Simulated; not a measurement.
# Mg2Ni4Ge2S8, r2SCAN: a self-consistent calculation at fixed positions

Program: an electronic-structure code (development build), plane waves with its own PAW datasets. The cell is a known structure type with other elements put in, then strained and with its atoms displaced. It was generated, and needn't be a real material.

## Input

Lengths are in Å, energies in eV and positions fractional. Keys for the starting density, mixing and convergence are left out.

```yaml
crystal:
  lattice:
    - [7.500845, 0.067286, 0.088171]
    - [0.057393, 6.304374, 0.086662]
    - [0.07186, 0.082804, 6.137076]
  atoms:
    - { symbol: Mg, position: [0.995841, 0.681198, 0.51449] }
    - { symbol: Mg, position: [0.493439, 0.301854, 0.010156] }
    - { symbol: Ni, position: [0.267894, 0.187005, 0.499054] }
    - { symbol: Ni, position: [0.232018, 0.818763, 0.00353] }
    - { symbol: Ni, position: [0.769162, 0.159889, 0.492393] }
    - { symbol: Ni, position: [0.747056, 0.839147, 0.978279] }
    - { symbol: Ge, position: [0.99904, 0.354206, 0.006372] }
    - { symbol: Ge, position: [0.515802, 0.684903, 0.463263] }
    - { symbol: S, position: [0.226028, 0.144939, 0.14239] }
    - { symbol: S, position: [0.262019, 0.868741, 0.620452] }
    - { symbol: S, position: [0.767974, 0.173748, 0.102882] }
    - { symbol: S, position: [0.740854, 0.813767, 0.641032] }
    - { symbol: S, position: [0.014159, 0.314938, 0.649234] }
    - { symbol: S, position: [0.511668, 0.680529, 0.142569] }
    - { symbol: S, position: [0.982457, 0.650355, 0.118965] }
    - { symbol: S, position: [0.505339, 0.353746, 0.608557] }
kpoints:
  mp_grid: { grid: [3, 3, 3], shift: [0.0, 0.0, 0.5] }
magnetization:
  spin_polarized: false
scf:
  occupations: { method: fermi_dirac, width: 0.014 }
  lower_state_search: "off"
hamiltonian:
  pseudopotentials: { kind: paw }
  xc: r2scan
basis:
  ecutwfc: 500
```

## Result

- Free energy: -43093.0689 eV per cell, -2693.3168 eV per atom (its zero depends on the PAW datasets)
- Energy extrapolated to zero smearing: -43093.0635 eV per cell
- Valence electrons: 168
- k-points at the start of the run: 14
- Spin: not polarised

Electrons near each atom are the smooth valence density's integral over a sphere (radii in Å: Mg 1.40, Ni 1.38, Ge 1.40, S 1.32). The spheres may overlap, only waves up to 11 Å⁻¹ are summed, and the values aren't ionic charges.

| Atom | Electrons |
|---|---|
| Mg 1 | 9.30 |
| Mg 2 | 9.20 |
| Ni 3 | 18.05 |
| Ni 4 | 17.66 |
| Ni 5 | 17.50 |
| Ni 6 | 18.00 |
| Ge 7 | 13.71 |
| Ge 8 | 13.60 |
| S 9 | 5.55 |
| S 10 | 5.52 |
| S 11 | 5.63 |
| S 12 | 5.73 |
| S 13 | 5.54 |
| S 14 | 5.75 |
| S 15 | 5.75 |
| S 16 | 5.51 |

Long-wave Fourier components of the smooth valence density, as its integral over the cell times exp(-iG·r), in electrons:

| h k l | d, Å | Re | Im |
|---|---|---|---|
| 1 0 0 | 7.498 | 2.47 | 2.02 |
| 0 1 0 | 6.302 | 12.8 | 0.91 |
| 0 0 1 | 6.134 | 0.44 | -1.77 |
| 1 1 0 | 4.867 | -5.04 | -4.00 |
| 1 0 1 | 4.803 | 8.23 | 3.52 |
| 1 -1 0 | 4.783 | 1.34 | 6.84 |
| 1 0 -1 | 4.695 | 12.1 | -3.08 |
| 0 1 1 | 4.456 | -2.04 | 22.6 |
| 0 1 -1 | 4.338 | -0.38 | 18.7 |
| 1 1 1 | 3.881 | -6.09 | -1.26 |
| 1 -1 -1 | 3.782 | -10.6 | -2.80 |
| 1 -1 1 | 3.761 | -7.86 | -0.35 |
| 2 0 0 | 3.749 | -21.9 | 1.31 |
| 1 1 -1 | 3.748 | 2.24 | 6.58 |

This state isn't known to be the ground state.
